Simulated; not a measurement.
# Zr2Ag4, a composed functional: a self-consistent calculation at fixed positions

Program: an electronic-structure code (development build), plane waves with its own PAW datasets. The cell is a known structure type with other elements put in, at an estimated volume. It was generated, and needn't be a real material.

## Input

Lengths are in Å, energies in eV and positions fractional. Keys for the starting density, mixing and convergence are left out.

```yaml
crystal:
  lattice:
    - [0.0, 3.785359, 3.785359]
    - [3.785359, 0.0, 3.785359]
    - [3.785359, 3.785359, 0.0]
  atoms:
    - { symbol: Zr, position: [0.0, 0.0, 0.0] }
    - { symbol: Zr, position: [0.25, 0.25, 0.25] }
    - { symbol: Ag, position: [0.625, 0.625, 0.625] }
    - { symbol: Ag, position: [0.125, 0.625, 0.625] }
    - { symbol: Ag, position: [0.625, 0.625, 0.125] }
    - { symbol: Ag, position: [0.625, 0.125, 0.625] }
kpoints:
  mp_grid: { grid: [3, 3, 3], shift: [0, 0, 0] }
magnetization:
  spin_polarized: false
scf:
  occupations: { method: fermi_dirac }
hamiltonian:
  pseudopotentials: { kind: paw }
  xc: { exchange: pbesol, correlation: pbesol, exx: { coeff: 0.248 } }
basis:
  ecutwfc: 420
```

## Result

The hybrid ran on the mesh above. Its free energy and density were then corrected to a 4×4×4 mesh, by adding the change that a PBEsol run showed between the two meshes.

- Free energy: -38466.8194 eV per cell, -6411.1366 eV per atom (its zero depends on the PAW datasets)
- Valence electrons: 100
- k-points at the start of the run: 4
- Spin: not polarised

Electrons near each atom are the smooth valence density's integral over a sphere (radii in Å: Zr 1.40, Ag 1.40). The spheres may overlap, only waves up to 11 Å⁻¹ are summed, and the values aren't ionic charges.

| Atom | Electrons |
|---|---|
| Zr 1 | 9.81 |
| Zr 2 | 9.81 |
| Ag 3 | 18.39 |
| Ag 4 | 18.39 |
| Ag 5 | 18.39 |
| Ag 6 | 18.39 |

Long-wave Fourier components of the smooth valence density, as its integral over the cell times exp(-iG·r), in electrons:

| h k l | d, Å | Re | Im |
|---|---|---|---|
| 0 0 1 | 4.371 | -13.8 | 13.8 |
| 0 1 0 | 4.371 | -13.8 | 13.8 |
| 1 0 0 | 4.371 | -13.8 | 13.8 |
| 1 1 1 | 4.371 | -13.8 | -13.8 |
| 0 1 -1 | 2.677 | 9.98 | 0.00 |
| 1 0 -1 | 2.677 | 9.98 | 0.00 |
| 1 1 2 | 2.677 | 9.98 | 0.00 |
| 1 2 1 | 2.677 | 9.98 | 0.00 |
| 1 -1 0 | 2.677 | 9.98 | 0.00 |
| 2 1 1 | 2.677 | 9.98 | 0.00 |
| 0 1 2 | 2.283 | 17.9 | 17.9 |
| 0 2 1 | 2.283 | 17.9 | 17.9 |
| 1 0 2 | 2.283 | 17.9 | 17.9 |
| 1 1 -1 | 2.283 | 17.9 | -17.9 |

This state isn't known to be the ground state.
